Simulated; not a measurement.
# ReO3, PBE +U with spin-orbit coupling: a self-consistent calculation at fixed positions

Program: an electronic-structure code (development build), plane waves with its own PAW datasets. The cell is strained, with displaced atoms. It was generated, and needn't be a real material.

## Input

Lengths are in Å, energies in eV and positions fractional. Keys for the starting density, mixing and convergence are left out.

```yaml
crystal:
  lattice:
    - [3.850124, -0.086476, 0.019047]
    - [-0.086476, 3.598885, 0.010022]
    - [0.019047, 0.010022, 3.742394]
  atoms:
    - { symbol: Re, position: [0.99308, 0.003892, 0.008968], spin: 2, spin_axis: [-0.91268, 0.0789, -0.40098] }
    - { symbol: O, position: [0.4868, 0.000127, 0.010369] }
    - { symbol: O, position: [0.990462, 0.50281, 0.985074] }
    - { symbol: O, position: [0.001094, 0.004046, 0.501143] }
kpoints:
  mp_grid: { grid: [5, 5, 5], shift: [0.5, 0.0, 0.5] }
magnetization:
  noncollinear: true
  spin_orbit: true
scf:
  occupations: { method: fermi_dirac }
hamiltonian:
  pseudopotentials: { kind: paw_fr }
  xc: pbe
  hubbard:
    sites: [{ species: Re, l: d, u_eff: 3.98 }]
    projectors: all-electron-ortho-atomic
basis:
  ecutwfc: 420
```

## Result

- Free energy: -12591.3196 eV per cell, -3147.8299 eV per atom (its zero depends on the PAW datasets)
- Energy extrapolated to zero smearing: -12591.3049 eV per cell
- Valence electrons: 33
- k-points at the start of the run: 125
- Spin: spinor wavefunctions
- Total spin moment of the cell: about (-0.1, 0.0, 0.0) μB

Electrons near each atom are the smooth valence density's integral over a sphere (radii in Å: Re 1.40, O 0.95). The spheres may overlap, only waves up to 11 Å⁻¹ are summed, and the values aren't ionic charges. The spin moments are the program's own, under a smooth weight round each atom that overlaps its neighbours', so an atom can show some of a neighbour's spin and they needn't add up to the total.

| Atom | Electrons | Spin moment (x, y, z), μB |
|---|---|---|
| Re 1 | 15.17 | -0.06, 0.00, 0.00 |
| O 2 | 5.75 | 0.00, 0.00, 0.00 |
| O 3 | 5.95 | -0.03, 0.00, 0.00 |
| O 4 | 5.83 | -0.01, 0.00, 0.00 |

Eigenvalues of the Hubbard occupation matrices (spin and orbital together):

- Re 1 5d: 0.39 0.39 0.40 0.40 0.43 0.44 0.55 0.56 0.57 0.59

Long-wave Fourier components of the smooth valence density, as the integral over the cell of the density times exp(-iG·r), in electrons:

| h k l | d, Å | Re | Im |
|---|---|---|---|
| 1 0 0 | 3.847 | 14.8 | 0.27 |
| 0 0 1 | 3.742 | 14.5 | -0.37 |
| 0 1 0 | 3.596 | 14.2 | -0.27 |
| 1 0 1 | 2.696 | 2.92 | 0.51 |
| 1 -1 0 | 2.690 | 2.93 | -0.11 |
| 1 0 -1 | 2.669 | 2.92 | -0.04 |
| 0 1 1 | 2.600 | 2.71 | -0.99 |
| 0 1 -1 | 2.585 | 2.72 | 0.99 |
| 1 1 0 | 2.568 | 2.70 | -0.50 |
| 1 -1 1 | 2.187 | -4.77 | -0.63 |
| 1 -1 -1 | 2.181 | -4.81 | 0.12 |
| 1 1 1 | 2.128 | -4.70 | -0.57 |
| 1 1 -1 | 2.107 | -4.67 | 0.15 |
| 2 0 0 | 1.923 | 12.8 | 1.15 |

This state isn't known to be the ground state.
